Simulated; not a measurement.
# Gd3In3Au3, PBE +U: a self-consistent calculation at fixed positions

Program: an electronic-structure code (development build), plane waves with its own PAW datasets. The cell is a known structure type with other elements put in, at an estimated volume. It was generated, and needn't be a real material.

## Input

Lengths are in Å, energies in eV and positions fractional. Keys for the starting density, mixing and convergence are left out.

```yaml
crystal:
  lattice:
    - [3.82973665, 6.6332977, 0.0]
    - [-3.82973665, 6.6332977, 0.0]
    - [0.0, 0.0, 3.88853329]
  atoms:
    - { symbol: Gd, position: [0.585, 0.415, 0.5], spin: 7.0 }
    - { symbol: Gd, position: [0.415, 0.0, 0.5], spin: -7.0 }
    - { symbol: Gd, position: [0.0, 0.585, 0.5], spin: 7.0 }
    - { symbol: In, position: [0.245, 0.755, 0.0] }
    - { symbol: In, position: [0.755, 0.0, 0.0] }
    - { symbol: In, position: [0.0, 0.245, 0.0] }
    - { symbol: Au, position: [0.0, 0.0, 0.5] }
    - { symbol: Au, position: [0.3333, 0.3334, 0.0] }
    - { symbol: Au, position: [0.6667, 0.6666, 0.0] }
kpoints:
  mp_grid: { grid: [3, 3, 5], shift: [0.0, 0.0, 0.0] }
magnetization:
  spin_polarized: true
scf:
  occupations: { method: cold, width: 0.0248 }
hamiltonian:
  pseudopotentials: { kind: paw }
  xc: pbe
  hubbard:
    projectors: atomic
    sites: [{ species: Gd, l: f, u: 4.69, j: 0.76 }]
basis:
  ecutwfc: 420
```

## Result

- Free energy: -84243.9280 eV per cell, -9360.4364 eV per atom (its zero depends on the PAW datasets)
- Energy extrapolated to zero smearing: -84243.9280 eV per cell
- Valence electrons: 150
- k-points at the start of the run: 12
- Spin: collinear
- Total spin moment of the cell: about 7.0 μB

Electrons near each atom are the smooth valence density's integral over a sphere (radii in Å: Gd 1.40, In 1.40, Au 1.40). The spheres may overlap, only waves up to 11 Å⁻¹ are summed, and the values aren't ionic charges. The spin moments are the program's own, from other spheres that don't overlap.

| Atom | Electrons | Spin moment, μB |
|---|---|---|
| Gd 1 | 15.71 | 7.06 |
| Gd 2 | 15.71 | -7.10 |
| Gd 3 | 15.71 | 7.06 |
| In 4 | 11.64 | -0.01 |
| In 5 | 11.64 | -0.01 |
| In 6 | 11.64 | -0.01 |
| Au 7 | 18.13 | -0.01 |
| Au 8 | 17.99 | -0.01 |
| Au 9 | 17.99 | -0.01 |

Long-wave Fourier components of the smooth valence density, as its integral over the cell times exp(-iG·r), in electrons:

| h k l | d, Å | Re | Im |
|---|---|---|---|
| 0 1 0 | 6.633 | 0.78 | 0.00 |
| 1 1 0 | 6.633 | 0.80 | 0.00 |
| 1 0 0 | 6.633 | 0.80 | 0.00 |
| 0 0 1 | 3.889 | 4.03 | 0.00 |
| 1 2 0 | 3.830 | 18.1 | -5.91 |
| 1 -1 0 | 3.830 | 18.1 | -5.91 |
| 2 1 0 | 3.830 | 18.1 | 5.91 |
| 0 1 1 | 3.355 | -8.68 | 0.00 |
| 0 1 -1 | 3.355 | -8.68 | 0.00 |
| 1 0 1 | 3.355 | -8.66 | 0.00 |
| 1 0 -1 | 3.355 | -8.66 | 0.00 |
| 1 1 1 | 3.355 | -8.66 | 0.00 |
| 1 1 -1 | 3.355 | -8.66 | 0.00 |
| 0 2 0 | 3.317 | 13.8 | 0.00 |

This state isn't known to be the ground state.
